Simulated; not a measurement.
# RuSr2H6, PBE0: a self-consistent calculation at fixed positions

Program: an electronic-structure code (development build), plane waves with its own PAW datasets. The cell matches entry 1541263 of the Crystallography Open Database, at 1.033 times its volume per atom.

## Input

Lengths are in Å, energies in eV and positions fractional. Keys for the starting density, mixing and convergence are left out.

```yaml
crystal:
  lattice:
    - [0.0, 3.841748, 3.841748]
    - [3.841748, 0.0, 3.841748]
    - [3.841748, 3.841748, 0.0]
  atoms:
    - { symbol: Ru, position: [0.0, 0.0, 0.0] }
    - { symbol: Sr, position: [0.25, 0.25, 0.25] }
    - { symbol: Sr, position: [0.75, 0.75, 0.75] }
    - { symbol: H, position: [0.777, 0.223, 0.223] }
    - { symbol: H, position: [0.223, 0.777, 0.223] }
    - { symbol: H, position: [0.223, 0.777, 0.777] }
    - { symbol: H, position: [0.777, 0.223, 0.777] }
    - { symbol: H, position: [0.223, 0.223, 0.777] }
    - { symbol: H, position: [0.777, 0.777, 0.223] }
kpoints:
  mp_grid: { grid: [2, 2, 2], shift: [0, 0, 0] }
magnetization:
  spin_polarized: false
scf:
  occupations: { method: fermi_dirac, width: 0.0864 }
hamiltonian:
  pseudopotentials: { kind: paw }
  xc: pbe0
basis:
  ecutwfc: 420
```

## Result

The hybrid ran on the mesh above. Its free energy and density were then corrected to a 4×4×4 mesh, by adding the change that a PBE run showed between the two meshes.

- Free energy: -13074.8331 eV per cell, -1452.7592 eV per atom (its zero depends on the PAW datasets)
- Valence electrons: 42
- k-points at the start of the run: 3
- Spin: not polarised

Electrons near each atom are the smooth valence density's integral over a sphere (radii in Å: Ru 1.40, Sr 1.40, H 0.66). The spheres may overlap, only waves up to 11 Å⁻¹ are summed, and the values aren't ionic charges.

| Atom | Electrons |
|---|---|
| Ru 1 | 15.67 |
| Sr 2 | 7.99 |
| Sr 3 | 7.99 |
| H 4 | 0.69 |
| H 5 | 0.69 |
| H 6 | 0.69 |
| H 7 | 0.69 |
| H 8 | 0.69 |
| H 9 | 0.69 |

Long-wave Fourier components of the smooth valence density, as its integral over the cell times exp(-iG·r), in electrons:

| h k l | d, Å | Re | Im |
|---|---|---|---|
| 0 0 1 | 4.436 | 13.6 | 0.00 |
| 0 1 0 | 4.436 | 13.6 | 0.00 |
| 1 0 0 | 4.436 | 13.6 | 0.00 |
| 1 1 1 | 4.436 | 13.6 | 0.00 |
| 0 1 1 | 3.842 | 1.63 | 0.00 |
| 1 0 1 | 3.842 | 1.63 | 0.00 |
| 1 1 0 | 3.842 | 1.63 | 0.00 |
| 0 1 -1 | 2.716 | 15.7 | 0.00 |
| 1 0 -1 | 2.716 | 15.7 | 0.00 |
| 1 1 2 | 2.716 | 15.7 | 0.00 |
| 1 2 1 | 2.716 | 15.7 | 0.00 |
| 1 -1 0 | 2.716 | 15.7 | 0.00 |
| 2 1 1 | 2.716 | 15.7 | 0.00 |
| 0 1 2 | 2.317 | 6.84 | 0.00 |

This state isn't known to be the ground state.
